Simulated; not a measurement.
# K2Cl2, PBE: a self-consistent calculation at fixed positions

Program: an electronic-structure code (development build), plane waves with its own PAW datasets. The cell is strained, with displaced atoms. It was generated, and needn't be a real material.

## Input

Lengths are in Å, energies in eV and positions fractional. Keys for the starting density, mixing and convergence are left out.

```yaml
crystal:
  lattice:
    - [-6.517536, 3.184186, 3.186007]
    - [3.164669, -0.007147, 3.004955]
    - [3.212745, 3.147364, -0.055224]
  atoms:
    - { symbol: K, position: [0.049708, 0.081581, 0.944331] }
    - { symbol: K, position: [0.508342, 0.455652, 0.457602] }
    - { symbol: Cl, position: [0.231615, 0.765279, 0.87276] }
    - { symbol: Cl, position: [0.699631, 0.127138, 0.344898] }
kpoints:
  mp_grid: { grid: [3, 5, 5], shift: [0.5, 0.5, 0.5] }
magnetization:
  spin_polarized: false
scf:
  occupations: { method: fermi_dirac }
  lower_state_search: "off"
hamiltonian:
  pseudopotentials: { kind: paw }
  xc: pbe
basis:
  ecutwfc: 420
```

## Result

- Free energy: -5241.1481 eV per cell, -1310.2870 eV per atom (its zero depends on the PAW datasets)
- Energy extrapolated to zero smearing: -5241.1481 eV per cell
- Valence electrons: 32
- k-points at the start of the run: 38
- Spin: not polarised

Electrons near each atom are the smooth valence density's integral over a sphere (radii in Å: K 1.40, Cl 1.28). The spheres may overlap, only waves up to 11 Å⁻¹ are summed, and the values aren't ionic charges.

| Atom | Electrons |
|---|---|
| K 1 | 7.95 |
| K 2 | 7.93 |
| Cl 3 | 6.32 |
| Cl 4 | 6.26 |

Long-wave Fourier components of the smooth valence density, as its integral over the cell times exp(-iG·r), in electrons:

| h k l | d, Å | Re | Im |
|---|---|---|---|
| 1 0 0 | 7.380 | -1.67 | -2.22 |
| 1 -1 -1 | 3.813 | -2.32 | 0.46 |
| 0 0 1 | 3.809 | 0.49 | -0.03 |
| 2 0 0 | 3.690 | 2.57 | -7.87 |
| 0 1 0 | 3.684 | 3.11 | -3.27 |
| 1 0 -1 | 3.667 | 4.67 | -12.7 |
| 1 -1 0 | 3.592 | 2.86 | 0.30 |
| 0 1 1 | 3.582 | 3.46 | 4.71 |
| 2 -1 -1 | 3.222 | 14.5 | -0.34 |
| 1 0 1 | 3.158 | 17.3 | -2.08 |
| 1 1 0 | 3.062 | 13.9 | 0.73 |
| 2 0 -1 | 2.930 | -1.52 | -1.63 |
| 2 -1 0 | 2.911 | -1.24 | 1.18 |
| 1 1 1 | 2.842 | 3.82 | -4.98 |

This state isn't known to be the ground state.
